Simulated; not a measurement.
# LuLi8Os4, a composed functional: a self-consistent calculation at fixed positions

Program: an electronic-structure code (development build), plane waves with its own PAW datasets. The cell is a known structure type with other elements put in, then strained and with its atoms displaced. It was generated, and needn't be a real material.

## Input

Lengths are in Å, energies in eV and positions fractional. Keys for the starting density, mixing and convergence are left out.

```yaml
crystal:
  lattice:
    - [-0.078962, 0.05731, 5.005421]
    - [4.414178, -4.034796, 2.384845]
    - [4.795091, 4.336748, -2.521437]
  atoms:
    - { symbol: Lu, position: [0.015116, 0.000757, 0.985734] }
    - { symbol: Li, position: [0.519862, 0.766021, 0.793701] }
    - { symbol: Li, position: [0.269979, 0.225033, 0.789257] }
    - { symbol: Li, position: [0.493348, 0.219069, 0.203808] }
    - { symbol: Li, position: [0.731132, 0.769526, 0.225382] }
    - { symbol: Li, position: [0.995413, 0.340062, 0.333974] }
    - { symbol: Li, position: [0.340173, 0.694172, 0.351147] }
    - { symbol: Li, position: [0.022258, 0.675963, 0.675486] }
    - { symbol: Li, position: [0.672789, 0.342401, 0.663721] }
    - { symbol: Os, position: [0.491404, 0.995775, 0.49321] }
    - { symbol: Os, position: [0.501323, 0.495095, 0.997481] }
    - { symbol: Os, position: [0.991591, 0.014733, 0.50555] }
    - { symbol: Os, position: [0.994839, 0.515911, 0.997001] }
kpoints:
  mp_grid: { grid: [4, 3, 3], shift: [0.0, 0.0, 0.0] }
magnetization:
  spin_polarized: false
scf:
  occupations: { method: tetrahedron }
  lower_state_search: "off"
hamiltonian:
  pseudopotentials: { kind: paw }
  xc: { exchange: { b88: 0.48, slater: 0.52 }, correlation: pbe }
basis:
  ecutwfc: 420
```

## Result

- Free energy: -61067.1942 eV per cell, -4697.4765 eV per atom (its zero depends on the PAW datasets)
- Valence electrons: 113
- k-points at the start of the run: 19
- Spin: not polarised

Electrons near each atom are the smooth valence density's integral over a sphere (radii in Å: Lu 1.40, Li 1.40, Os 1.40). The spheres may overlap, only waves up to 11 Å⁻¹ are summed, and the values aren't ionic charges.

| Atom | Electrons |
|---|---|
| Lu 1 | 22.74 |
| Li 2 | 3.59 |
| Li 3 | 3.18 |
| Li 4 | 3.44 |
| Li 5 | 3.14 |
| Li 6 | 3.15 |
| Li 7 | 3.08 |
| Li 8 | 3.26 |
| Li 9 | 2.97 |
| Os 10 | 14.89 |
| Os 11 | 14.94 |
| Os 12 | 14.91 |
| Os 13 | 14.94 |

Long-wave Fourier components of the smooth valence density, as its integral over the cell times exp(-iG·r), in electrons:

| h k l | d, Å | Re | Im |
|---|---|---|---|
| 0 0 1 | 6.430 | 19.6 | 2.59 |
| 0 1 0 | 6.002 | 18.9 | 0.39 |
| 0 1 1 | 4.595 | -26.6 | 1.98 |
| 1 0 -1 | 4.454 | 16.7 | -4.32 |
| 1 0 0 | 4.347 | 17.4 | -1.42 |
| 1 1 0 | 4.336 | 17.3 | -2.99 |
| 1 1 -1 | 4.254 | 16.6 | -2.31 |
| 0 1 -1 | 4.206 | -24.9 | 0.19 |
| 1 0 -2 | 3.223 | 15.3 | -3.35 |
| 0 0 2 | 3.215 | 45.2 | 4.57 |
| 1 1 1 | 3.171 | 15.7 | 3.47 |
| 1 -1 -1 | 3.145 | 17.7 | -7.19 |
| 1 0 1 | 3.104 | 16.5 | 1.27 |
| 1 1 -2 | 3.076 | 15.3 | -2.97 |

This state isn't known to be the ground state.
